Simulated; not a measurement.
# Be4AsP3, a composed functional: a self-consistent calculation at fixed positions

Program: an electronic-structure code (development build), plane waves with its own PAW datasets. The cell is a crystal's, with a point defect. It was generated, and needn't be a real material.

## Input

Lengths are in Å, energies in eV and positions fractional. Keys for the starting density, mixing and convergence are left out.

```yaml
crystal:
  lattice:
    - [-4.76698, 0.039272, -0.016317]
    - [0.016317, -0.056205, 4.957983]
    - [2.352376, 4.923662, 2.430945]
  atoms:
    - { symbol: Be, position: [0.943484, 0.969301, 0.993262] }
    - { symbol: Be, position: [0.514269, 0.522473, 0.047644] }
    - { symbol: Be, position: [0.78661, 0.741638, 0.501371] }
    - { symbol: Be, position: [0.184976, 0.211448, 0.453922] }
    - { symbol: As, position: [0.716609, 0.264654, 0.498402] }
    - { symbol: P, position: [0.250836, 0.708098, 0.510707] }
    - { symbol: P, position: [0.038791, 0.420081, 0.046139] }
    - { symbol: P, position: [0.484941, 0.984238, 0.924031] }
kpoints:
  mp_grid: { grid: [4, 4, 4], shift: [0.0, 0.5, 0.5] }
magnetization:
  spin_polarized: false
scf:
  occupations: { method: fermi_dirac }
  lower_state_search: "off"
hamiltonian:
  pseudopotentials: { kind: paw }
  xc: { exchange: b88, correlation: none }
basis:
  ecutwfc: 420
```

## Result

- Free energy: -7406.3700 eV per cell, -925.7963 eV per atom (its zero depends on the PAW datasets)
- Energy extrapolated to zero smearing: -7406.3203 eV per cell
- Valence electrons: 38
- k-points at the start of the run: 32
- Spin: not polarised

Electrons near each atom are the smooth valence density's integral over a sphere (radii in Å: Be 1.31, As 1.40, P 1.39). The spheres may overlap, only waves up to 11 Å⁻¹ are summed, and the values aren't ionic charges.

| Atom | Electrons |
|---|---|
| Be 1 | 1.86 |
| Be 2 | 1.97 |
| Be 3 | 1.65 |
| Be 4 | 2.12 |
| As 5 | 14.16 |
| P 6 | 4.39 |
| P 7 | 4.52 |
| P 8 | 4.55 |

Long-wave Fourier components of the smooth valence density, as its integral over the cell times exp(-iG·r), in electrons:

| h k l | d, Å | Re | Im |
|---|---|---|---|
| 0 0 1 | 4.970 | -9.73 | 0.03 |
| 0 1 0 | 4.476 | -1.39 | -10.0 |
| 0 1 1 | 4.396 | 0.72 | 10.8 |
| 1 0 0 | 4.325 | -2.00 | 8.22 |
| 1 0 -1 | 4.271 | 2.00 | -7.32 |
| 1 -1 -1 | 3.447 | 8.61 | 5.60 |
| 1 1 0 | 3.425 | 8.60 | 0.68 |
| 1 -1 0 | 2.869 | -11.9 | -1.19 |
| 1 1 -1 | 2.825 | -12.3 | -1.58 |
| 1 1 1 | 2.815 | -12.5 | -2.13 |
| 1 -1 -2 | 2.797 | -11.6 | -0.85 |
| 0 1 -1 | 2.784 | 1.92 | 6.49 |
| 1 0 1 | 2.741 | 1.69 | -9.02 |
| 0 1 2 | 2.726 | -1.13 | -5.99 |

This state isn't known to be the ground state.
